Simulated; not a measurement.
# Na2Sb2O6, Hartree-Fock: a self-consistent calculation at fixed positions

Program: an electronic-structure code (development build), plane waves with its own PAW datasets. The cell is strained, with displaced atoms. It was generated, and needn't be a real material.

## Input

Lengths are in Å, energies in eV and positions fractional. Keys for the starting density, mixing and convergence are left out.

```yaml
crystal:
  lattice:
    - [2.624847, 4.69829, -0.049168]
    - [-2.618683, 4.694732, -0.113779]
    - [0.062674, -3.225253, 5.35738]
  atoms:
    - { symbol: Na, position: [0.629724, 0.63303, 0.918674] }
    - { symbol: Na, position: [0.348029, 0.372708, 0.067414] }
    - { symbol: Sb, position: [0.876579, 0.839546, 0.51849] }
    - { symbol: Sb, position: [0.158278, 0.1698, 0.478603] }
    - { symbol: O, position: [0.792847, 0.057146, 0.288209] }
    - { symbol: O, position: [0.468042, 0.835424, 0.355519] }
    - { symbol: O, position: [0.058164, 0.418158, 0.274328] }
    - { symbol: O, position: [0.189178, 0.944514, 0.706195] }
    - { symbol: O, position: [0.548937, 0.21834, 0.714513] }
    - { symbol: O, position: [0.958849, 0.547367, 0.713209] }
kpoints:
  mp_grid: { grid: [3, 3, 2], shift: [0, 0, 0] }
magnetization:
  spin_polarized: false
scf:
  occupations: { method: fermi_dirac }
hamiltonian:
  pseudopotentials: { kind: paw }
  xc: hf
basis:
  ecutwfc: 420
```

## Result

The hybrid ran on the mesh above. Its free energy and density were then corrected to a 4×4×4 mesh, by adding the change that a PBE run showed between the two meshes.

- Free energy: -19157.5651 eV per cell, -1915.7565 eV per atom (its zero depends on the PAW datasets)
- Valence electrons: 84
- k-points at the start of the run: 10
- Spin: not polarised

Electrons near each atom are the smooth valence density's integral over a sphere (radii in Å: Na 1.40, Sb 1.40, O 0.95). The spheres may overlap, only waves up to 11 Å⁻¹ are summed, and the values aren't ionic charges.

| Atom | Electrons |
|---|---|
| Na 1 | 8.43 |
| Na 2 | 8.35 |
| Sb 3 | 13.86 |
| Sb 4 | 13.95 |
| O 5 | 5.84 |
| O 6 | 6.01 |
| O 7 | 5.86 |
| O 8 | 5.98 |
| O 9 | 5.87 |
| O 10 | 5.84 |

Long-wave Fourier components of the smooth valence density, as the integral over the cell of the density times exp(-iG·r), in electrons:

| h k l | d, Å | Re | Im |
|---|---|---|---|
| 0 0 1 | 5.299 | -19.1 | 1.45 |
| 1 1 -1 | 4.546 | 4.95 | -1.86 |
| 1 0 0 | 4.407 | 7.32 | -1.91 |
| 0 1 0 | 4.351 | 4.72 | -2.02 |
| 0 1 -1 | 4.032 | -16.0 | 0.44 |
| 1 1 0 | 3.981 | -14.0 | 0.96 |
| 1 0 -1 | 3.962 | -16.6 | 1.86 |
| 1 1 -2 | 3.087 | -21.3 | 0.32 |
| 1 0 1 | 3.009 | -19.7 | 0.06 |
| 0 1 1 | 2.944 | -24.1 | -2.86 |
| 2 1 -1 | 2.689 | 14.4 | -3.09 |
| 1 2 -1 | 2.685 | 16.9 | -3.87 |
| 0 1 -2 | 2.659 | 8.31 | 1.15 |
| 0 0 2 | 2.650 | 2.86 | 2.35 |

This state isn't known to be the ground state.
